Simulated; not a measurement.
# Sc6I2Fe, a composed functional: a self-consistent calculation at fixed positions

Program: an electronic-structure code (development build), plane waves with its own PAW datasets. The cell is a known structure type with other elements put in, at an estimated volume. It was generated, and needn't be a real material.

## Input

Lengths are in Å, energies in eV and positions fractional. Keys for the starting density, mixing and convergence are left out.

```yaml
crystal:
  lattice:
    - [4.044275, 7.004885, 0.0]
    - [-4.044275, 7.004885, 0.0]
    - [0.0, 0.0, 4.197261]
  atoms:
    - { symbol: Sc, position: [0.234, 0.766, 0.0] }
    - { symbol: Sc, position: [0.766, 0.0, 0.0] }
    - { symbol: Sc, position: [0.0, 0.234, 0.0] }
    - { symbol: I, position: [0.3333, 0.3334, 0.0] }
    - { symbol: I, position: [0.6667, 0.6666, 0.0] }
    - { symbol: Sc, position: [0.605, 0.395, 0.5] }
    - { symbol: Sc, position: [0.395, 0.0, 0.5] }
    - { symbol: Sc, position: [0.0, 0.605, 0.5] }
    - { symbol: Fe, position: [0.0, 0.0, 0.5] }
kpoints:
  mp_grid: { grid: [3, 3, 4], shift: [0.0, 0.0, 0.0] }
magnetization:
  spin_polarized: false
scf:
  occupations: { method: fermi_dirac, width: 0.0711 }
  lower_state_search: "off"
hamiltonian:
  pseudopotentials: { kind: paw }
  xc: { exchange: r2scan, correlation: pbesol }
basis:
  ecutwfc: 500
```

## Result

- Free energy: -32429.7294 eV per cell, -3603.3033 eV per atom (its zero depends on the PAW datasets)
- Energy extrapolated to zero smearing: -32429.6459 eV per cell
- Valence electrons: 116
- k-points at the start of the run: 12
- Spin: not polarised

Electrons near each atom are the smooth valence density's integral over a sphere (radii in Å: Sc 1.40, I 1.40, Fe 1.40). The spheres may overlap, only waves up to 11 Å⁻¹ are summed, and the values aren't ionic charges.

| Atom | Electrons |
|---|---|
| Sc 1 | 9.37 |
| Sc 2 | 9.37 |
| Sc 3 | 9.37 |
| I 4 | 15.14 |
| I 5 | 15.14 |
| Sc 6 | 9.29 |
| Sc 7 | 9.29 |
| Sc 8 | 9.29 |
| Fe 9 | 15.42 |

Long-wave Fourier components of the smooth valence density, as its integral over the cell times exp(-iG·r), in electrons:

| h k l | d, Å | Re | Im |
|---|---|---|---|
| 0 1 0 | 7.005 | 6.09 | 0.00 |
| 1 0 0 | 7.005 | 6.10 | 0.00 |
| 1 1 0 | 7.005 | 6.10 | 0.00 |
| 0 0 1 | 4.197 | 11.8 | 0.00 |
| 1 -1 0 | 4.044 | 21.5 | -3.20 |
| 1 2 0 | 4.044 | 21.5 | -3.20 |
| 2 1 0 | 4.044 | 21.5 | 3.20 |
| 0 1 1 | 3.600 | -11.3 | 0.00 |
| 0 1 -1 | 3.600 | -11.3 | 0.00 |
| 1 0 1 | 3.600 | -11.3 | 0.00 |
| 1 0 -1 | 3.600 | -11.3 | 0.00 |
| 1 1 1 | 3.600 | -11.3 | 0.00 |
| 1 1 -1 | 3.600 | -11.3 | 0.00 |
| 0 2 0 | 3.502 | 4.70 | 0.00 |

This state isn't known to be the ground state.
